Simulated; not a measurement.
# Na4O8Ge2Co2, r2SCAN: a self-consistent calculation at fixed positions

Program: an electronic-structure code (development build), plane waves with its own PAW datasets. The cell is a crystal's, with a point defect. It was generated, and needn't be a real material. It carries a charge of -2 e.

## Input

Lengths are in Å, energies in eV and positions fractional. Keys for the starting density, mixing and convergence are left out.

```yaml
crystal:
  lattice:
    - [5.195581, 0.010136, -0.016466]
    - [0.01266, 7.145917, 0.027337]
    - [-0.017326, 0.021348, 5.524114]
  atoms:
    - { symbol: Na, position: [0.492458, 0.232879, 0.307089] }
    - { symbol: Na, position: [0.967723, 0.749322, 0.673] }
    - { symbol: O, position: [0.903459, 0.236563, 0.367252] }
    - { symbol: O, position: [0.38825, 0.716741, 0.644169] }
    - { symbol: O, position: [0.414354, 0.579647, 0.14292] }
    - { symbol: O, position: [0.908187, 0.06517, 0.875501] }
    - { symbol: O, position: [0.376794, 0.968509, 0.19186] }
    - { symbol: Ge, position: [0.850734, 0.453152, 0.792866] }
    - { symbol: Na, position: [0.013153, 0.527941, 0.188143] }
    - { symbol: Na, position: [0.413925, 0.005153, 0.834872] }
    - { symbol: Co, position: [0.005904, 0.98264, 0.22732] }
    - { symbol: Co, position: [0.481682, 0.505588, 0.764395] }
    - { symbol: O, position: [0.822177, 0.793684, 0.283823] }
    - { symbol: O, position: [0.323338, 0.265573, 0.688314] }
    - { symbol: O, position: [0.013865, 0.24295, 0.686976] }
    - { symbol: Ge, position: [0.498979, 0.738173, 0.309137] }
  symmetry: { detect: false, time_reversal: true }
kpoints:
  mp_grid: { grid: [4, 3, 3], shift: [0.5, 0.0, 0.5] }
magnetization:
  spin_polarized: true
scf:
  occupations: { method: fermi_dirac }
  lower_state_search: "off"
hamiltonian:
  pseudopotentials: { kind: paw }
  xc: r2scan
total_charge: -2
basis:
  ecutwfc: 500
```

## Result

- Free energy: -29345.2716 eV per cell, -1834.0795 eV per atom (its zero depends on the PAW datasets)
- Energy extrapolated to zero smearing: -29345.2384 eV per cell
- Valence electrons: 148
- k-points at the start of the run: 18
- Spin: collinear
- Total spin moment of the cell: about -0.1 μB

Electrons near each atom are the smooth valence density's integral over a sphere (radii in Å: Na 1.40, O 0.95, Ge 1.40, Co 1.39). The spheres may overlap, only waves up to 11 Å⁻¹ are summed, and the values aren't ionic charges. The spin moments are the program's own, from other spheres that don't overlap.

| Atom | Electrons | Spin moment, μB |
|---|---|---|
| Na 1 | 8.62 | 0.00 |
| Na 2 | 8.71 | 0.00 |
| O 3 | 5.60 | 0.10 |
| O 4 | 5.84 | 0.04 |
| O 5 | 6.02 | 0.01 |
| O 6 | 5.57 | 0.04 |
| O 7 | 5.82 | -0.05 |
| Ge 8 | 14.08 | -0.01 |
| Na 9 | 8.73 | 0.00 |
| Na 10 | 8.78 | 0.00 |
| Co 11 | 17.43 | -2.01 |
| Co 12 | 17.85 | 1.44 |
| O 13 | 5.99 | -0.05 |
| O 14 | 5.65 | 0.08 |
| O 15 | 5.60 | 0.28 |
| Ge 16 | 15.50 | 0.00 |

Long-wave Fourier components of the smooth valence density, as the integral over the cell of the density times exp(-iG·r), in electrons:

| h k l | d, Å | Re | Im |
|---|---|---|---|
| 0 1 0 | 7.146 | -6.04 | 7.98 |
| 0 0 1 | 5.524 | -0.04 | -0.80 |
| 1 0 0 | 5.196 | -2.16 | -0.40 |
| 0 1 1 | 4.387 | 14.8 | -28.1 |
| 0 1 -1 | 4.354 | -11.9 | 25.2 |
| 1 1 0 | 4.210 | 15.7 | -16.0 |
| 1 -1 0 | 4.195 | 13.9 | 1.97 |
| 1 0 -1 | 3.796 | 2.33 | 5.94 |
| 1 0 1 | 3.773 | 2.22 | -6.89 |
| 0 2 0 | 3.573 | 12.8 | -3.85 |
| 1 -1 -1 | 3.356 | -11.8 | -2.14 |
| 1 1 -1 | 3.349 | -4.69 | -0.85 |
| 1 1 1 | 3.347 | 5.75 | -2.39 |
| 1 -1 1 | 3.325 | 4.61 | -5.36 |

This state isn't known to be the ground state.
